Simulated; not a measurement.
# YPb3, PBE: a self-consistent calculation at fixed positions

Program: an electronic-structure code (development build), plane waves with its own PAW datasets. The cell is a known structure type with other elements put in, at an estimated volume. It was generated, and needn't be a real material.

## Input

Lengths are in Å, energies in eV and positions fractional. Keys for the starting density, mixing and convergence are left out.

```yaml
crystal:
  lattice:
    - [4.778942, 0.0, 0.0]
    - [0.0, 4.778942, 0.0]
    - [0.0, 0.0, 4.778942]
  atoms:
    - { symbol: "Y", position: [0.0, 0.0, 0.0] }
    - { symbol: Pb, position: [0.0, 0.5, 0.5] }
    - { symbol: Pb, position: [0.5, 0.0, 0.5] }
    - { symbol: Pb, position: [0.5, 0.5, 0.0] }
kpoints:
  mp_grid: { grid: [4, 4, 4], shift: [0.0, 0.0, 0.0] }
magnetization:
  spin_polarized: false
scf:
  occupations: { method: fermi_dirac, width: 0.0784 }
  lower_state_search: "off"
hamiltonian:
  pseudopotentials: { kind: paw }
  xc: pbe
basis:
  ecutwfc: 420
```

## Result

- Free energy: -39568.9319 eV per cell, -9892.2330 eV per atom (its zero depends on the PAW datasets)
- Energy extrapolated to zero smearing: -39568.9107 eV per cell
- Valence electrons: 53
- k-points at the start of the run: 10
- Spin: not polarised

Electrons near each atom are the smooth valence density's integral over a sphere (radii in Å: Y 1.40, Pb 1.40). The spheres may overlap, only waves up to 11 Å⁻¹ are summed, and the values aren't ionic charges.

| Atom | Electrons |
|---|---|
| Y 1 | 8.83 |
| Pb 2 | 12.10 |
| Pb 3 | 12.10 |
| Pb 4 | 12.10 |

Long-wave Fourier components of the smooth valence density, as its integral over the cell times exp(-iG·r), in electrons:

| h k l | d, Å | Re | Im |
|---|---|---|---|
| 0 0 1 | 4.779 | -2.84 | 0.00 |
| 0 1 0 | 4.779 | -2.84 | 0.00 |
| 1 0 0 | 4.779 | -2.84 | 0.00 |
| 0 1 1 | 3.379 | -2.56 | 0.00 |
| 0 1 -1 | 3.379 | -2.56 | 0.00 |
| 1 0 1 | 3.379 | -2.56 | 0.00 |
| 1 0 -1 | 3.379 | -2.56 | 0.00 |
| 1 1 0 | 3.379 | -2.56 | 0.00 |
| 1 -1 0 | 3.379 | -2.56 | 0.00 |
| 1 1 1 | 2.759 | 25.1 | 0.00 |
| 1 1 -1 | 2.759 | 25.1 | 0.00 |
| 1 -1 1 | 2.759 | 25.1 | 0.00 |
| 1 -1 -1 | 2.759 | 25.1 | 0.00 |
| 0 0 2 | 2.389 | 20.7 | 0.00 |

This state isn't known to be the ground state.
